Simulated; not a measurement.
# O11Ge2MnH, a composed functional: a self-consistent calculation at fixed positions

Program: an electronic-structure code (development build), plane waves with its own PAW datasets. The cell is a crystal's, with a point defect. It was generated, and needn't be a real material.

## Input

Lengths are in Å, energies in eV and positions fractional. Keys for the starting density, mixing and convergence are left out.

```yaml
crystal:
  lattice:
    - [4.663735, 0.016532, 0.041023]
    - [2.322639, 4.351915, 0.015732]
    - [0.191715, 2.370571, 7.802066]
  atoms:
    - { symbol: O, position: [0.937744, 0.239434, 0.569124] }
    - { symbol: O, position: [0.012521, 0.759944, 0.423361] }
    - { symbol: O, position: [0.982511, 0.234878, 0.881148] }
    - { symbol: O, position: [0.057082, 0.749735, 0.138001] }
    - { symbol: Ge, position: [0.249754, 0.957748, 0.785333] }
    - { symbol: Ge, position: [0.781809, 0.981877, 0.243893] }
    - { symbol: O, position: [0.504658, 0.796605, 0.935889] }
    - { symbol: O, position: [0.493279, 0.184833, 0.083876] }
    - { symbol: Mn, position: [0.478519, 0.524542, 0.497511] }
    - { symbol: H, position: [0.470687, 0.778109, 0.629505] }
    - { symbol: O, position: [0.505402, 0.241129, 0.362035] }
    - { symbol: O, position: [0.02226, 0.75853, 0.795074] }
    - { symbol: O, position: [0.945049, 0.242412, 0.212857] }
    - { symbol: O, position: [0.398699, 0.243351, 0.684158] }
    - { symbol: O, position: [0.595035, 0.771439, 0.303978] }
kpoints:
  mp_grid: { grid: [5, 4, 3], shift: [0.0, 0.5, 0.5] }
magnetization:
  spin_polarized: false
scf:
  occupations: { method: fermi_dirac }
  lower_state_search: "off"
hamiltonian:
  pseudopotentials: { kind: paw }
  xc: { exchange: r2scan, correlation: pbesol }
total_charge: 2
basis:
  ecutwfc: 500
```

## Result

- Free energy: -18775.0343 eV per cell, -1251.6690 eV per atom (its zero depends on the PAW datasets)
- Energy extrapolated to zero smearing: -18774.7132 eV per cell
- Valence electrons: 108
- k-points at the start of the run: 30
- Spin: not polarised

Electrons near each atom are the smooth valence density's integral over a sphere (radii in Å: O 0.95, Ge 1.40, Mn 1.40, H 0.66). The spheres may overlap, only waves up to 11 Å⁻¹ are summed, and the values aren't ionic charges.

| Atom | Electrons |
|---|---|
| O 1 | 5.36 |
| O 2 | 5.68 |
| O 3 | 5.34 |
| O 4 | 5.40 |
| Ge 5 | 16.22 |
| Ge 6 | 18.00 |
| O 7 | 5.65 |
| O 8 | 5.41 |
| Mn 9 | 14.94 |
| H 10 | 0.60 |
| O 11 | 5.45 |
| O 12 | 5.33 |
| O 13 | 5.30 |
| O 14 | 5.44 |
| O 15 | 5.64 |

Long-wave Fourier components of the smooth valence density, as its integral over the cell times exp(-iG·r), in electrons:

| h k l | d, Å | Re | Im |
|---|---|---|---|
| 0 0 1 | 7.803 | -8.20 | -5.82 |
| 0 1 1 | 4.210 | 18.0 | 1.35 |
| 0 1 0 | 4.157 | 16.2 | 1.98 |
| 1 0 0 | 4.081 | -4.42 | -0.64 |
| 1 1 0 | 4.051 | 13.6 | 4.91 |
| 0 0 2 | 3.901 | -13.9 | 7.84 |
| 1 1 1 | 3.876 | 12.1 | -4.24 |
| 1 0 -1 | 3.796 | -16.0 | -3.71 |
| 1 0 1 | 3.460 | 33.8 | -0.43 |
| 0 1 2 | 3.374 | -40.0 | 1.55 |
| 1 1 -1 | 3.368 | -33.4 | -6.88 |
| 0 1 -1 | 3.294 | 13.9 | 3.12 |
| 1 1 2 | 3.086 | 16.9 | -3.71 |
| 1 0 -2 | 2.993 | -15.1 | 0.00 |

This state isn't known to be the ground state.
